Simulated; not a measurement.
# VO2Li, a composed functional: a self-consistent calculation at fixed positions

Program: an electronic-structure code (development build), plane waves with its own PAW datasets. The cell is strained, with displaced atoms. It was generated, and needn't be a real material.

## Input

Lengths are in Å, energies in eV and positions fractional. Keys for the starting density, mixing and convergence are left out.

```yaml
crystal:
  lattice:
    - [2.814102, -0.050249, -0.058664]
    - [-1.450568, 2.448361, 0.012275]
    - [-1.523376, 0.798685, 4.80129]
  atoms:
    - { symbol: V, position: [0.520006, 0.454645, 0.506116] }
    - { symbol: O, position: [0.200329, 0.753311, 0.725287] }
    - { symbol: O, position: [0.805421, 0.264448, 0.307933] }
    - { symbol: Li, position: [0.983355, 0.873179, 0.024428] }
kpoints:
  mp_grid: { grid: [5, 5, 2], shift: [0, 0, 0] }
magnetization:
  spin_polarized: false
scf:
  occupations: { method: gaussian, width: 0.0227 }
hamiltonian:
  pseudopotentials: { kind: paw }
  xc: { preset: r2scan0, exx: 0.338 }
basis:
  ecutwfc: 500
```

## Result

The hybrid ran on the mesh above. Its free energy and density were then corrected to a 8×7×4 mesh, by adding the change that an r2SCAN run showed between the two meshes.

- Free energy: -4258.7156 eV per cell, -1064.6789 eV per atom (its zero depends on the PAW datasets)
- Valence electrons: 28
- k-points at the start of the run: 26
- Spin: not polarised

Electrons near each atom are the smooth valence density's integral over a sphere (radii in Å: V 1.40, O 0.95, Li 1.40). The spheres may overlap, only waves up to 11 Å⁻¹ are summed, and the values aren't ionic charges.

| Atom | Electrons |
|---|---|
| V 1 | 14.34 |
| O 2 | 5.96 |
| O 3 | 6.01 |
| Li 4 | 3.61 |

Long-wave Fourier components of the smooth valence density, as its integral over the cell times exp(-iG·r), in electrons:

| h k l | d, Å | Re | Im |
|---|---|---|---|
| 0 0 1 | 4.774 | -11.0 | 0.35 |
| 1 -1 -1 | 2.446 | -5.43 | 1.63 |
| 0 1 0 | 2.394 | -5.74 | -0.70 |
| 0 0 2 | 2.387 | 1.93 | 0.35 |
| 1 0 0 | 2.344 | -2.81 | 1.02 |
| 1 -1 0 | 2.314 | 0.35 | -4.03 |
| 1 0 -1 | 2.301 | 0.97 | -0.81 |
| 0 1 1 | 2.284 | 0.83 | 3.75 |
| 1 -1 -2 | 2.062 | 13.0 | -0.94 |
| 0 1 -1 | 2.021 | 12.3 | 3.30 |
| 1 0 1 | 1.951 | 12.2 | -1.63 |
| 1 0 -2 | 1.878 | -2.92 | 1.03 |
| 1 -1 1 | 1.844 | -0.82 | 1.00 |
| 0 1 2 | 1.836 | -0.93 | -1.12 |

This state isn't known to be the ground state.
